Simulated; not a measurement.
# Ti4Ge2O8, PBE +U: a self-consistent calculation at fixed positions

Program: an electronic-structure code (development build), plane waves with its own PAW datasets. The cell is a known structure type with other elements put in, then strained and with its atoms displaced. It was generated, and needn't be a real material.

## Input

Lengths are in Å, energies in eV and positions fractional. Keys for the starting density, mixing and convergence are left out.

```yaml
crystal:
  lattice:
    - [-0.054824, 4.108972, 4.086275]
    - [4.082085, -0.058208, 4.089659]
    - [4.054621, 4.084892, -0.030744]
  atoms:
    - { symbol: Ti, position: [0.502598, 0.508, 0.495409], spin: 1.0 }
    - { symbol: Ti, position: [0.049463, 0.489893, 0.486931], spin: -1.0 }
    - { symbol: Ti, position: [0.489736, 0.47045, 0.008287], spin: 1.0 }
    - { symbol: Ti, position: [0.487011, 0.019902, 0.513732], spin: -1.0 }
    - { symbol: Ge, position: [0.125093, 0.118182, 0.123414], spin: 0.0 }
    - { symbol: Ge, position: [0.898042, 0.892186, 0.884235], spin: 0.0 }
    - { symbol: O, position: [0.232454, 0.248627, 0.230869], spin: 0.0 }
    - { symbol: O, position: [0.260607, 0.75032, 0.744609], spin: 0.0 }
    - { symbol: O, position: [0.243458, 0.246609, 0.763464], spin: 0.0 }
    - { symbol: O, position: [0.723517, 0.210187, 0.786485], spin: 0.0 }
    - { symbol: O, position: [0.776737, 0.199124, 0.280566], spin: 0.0 }
    - { symbol: O, position: [0.764545, 0.754236, 0.735739], spin: 0.0 }
    - { symbol: O, position: [0.214666, 0.78255, 0.275039], spin: 0.0 }
    - { symbol: O, position: [0.752249, 0.759749, 0.221627], spin: 0.0 }
kpoints:
  mp_grid: { grid: [4, 4, 4], shift: [0.0, 0.5, 0.0] }
magnetization:
  spin_polarized: true
scf:
  occupations: { method: methfessel_paxton, width: 0.0274 }
hamiltonian:
  pseudopotentials: { kind: paw }
  xc: pbe
  hubbard:
    projectors: all-electron-ortho-atomic
    sites: [{ species: Ti, l: d, u_eff: 4.14 }]
basis:
  ecutwfc: 420
```

## Result

- Free energy: -23120.4198 eV per cell, -1651.4586 eV per atom (its zero depends on the PAW datasets)
- Energy extrapolated to zero smearing: -23120.4198 eV per cell
- Valence electrons: 124
- k-points at the start of the run: 32
- Spin: collinear
- Total spin moment of the cell: about 0.0 μB

Electrons near each atom are the smooth valence density's integral over a sphere (radii in Å: Ti 1.40, Ge 1.40, O 0.95). The spheres may overlap, only waves up to 11 Å⁻¹ are summed, and the values aren't ionic charges. The spin moments are the program's own, from other spheres that don't overlap.

| Atom | Electrons | Spin moment, μB |
|---|---|---|
| Ti 1 | 11.50 | 1.20 |
| Ti 2 | 11.72 | -1.11 |
| Ti 3 | 11.54 | 1.11 |
| Ti 4 | 11.76 | -1.08 |
| Ge 5 | 16.51 | 0.00 |
| Ge 6 | 15.88 | 0.00 |
| O 7 | 6.02 | 0.00 |
| O 8 | 5.92 | -0.01 |
| O 9 | 5.98 | 0.00 |
| O 10 | 6.03 | 0.00 |
| O 11 | 5.95 | -0.02 |
| O 12 | 5.77 | 0.00 |
| O 13 | 6.02 | -0.02 |
| O 14 | 5.95 | 0.02 |

Long-wave Fourier components of the smooth valence density, as its integral over the cell times exp(-iG·r), in electrons:

| h k l | d, Å | Re | Im |
|---|---|---|---|
| 0 1 0 | 4.778 | 3.25 | -3.31 |
| 1 0 0 | 4.773 | 0.09 | -5.36 |
| 0 0 1 | 4.736 | -1.49 | -1.11 |
| 1 1 1 | 4.689 | 1.73 | 0.76 |
| 1 0 1 | 4.125 | 2.19 | -0.76 |
| 1 1 0 | 4.103 | 2.70 | 6.65 |
| 0 1 1 | 4.095 | 2.30 | -1.58 |
| 1 -1 0 | 2.936 | 20.3 | 1.19 |
| 0 1 -1 | 2.921 | 19.0 | -2.52 |
| 1 0 -1 | 2.908 | 18.6 | 5.13 |
| 2 1 1 | 2.897 | -18.5 | -4.41 |
| 1 2 1 | 2.889 | -18.2 | -1.56 |
| 1 1 2 | 2.878 | -18.0 | 11.0 |
| 1 -1 1 | 2.503 | 26.7 | -4.09 |

This state isn't known to be the ground state.
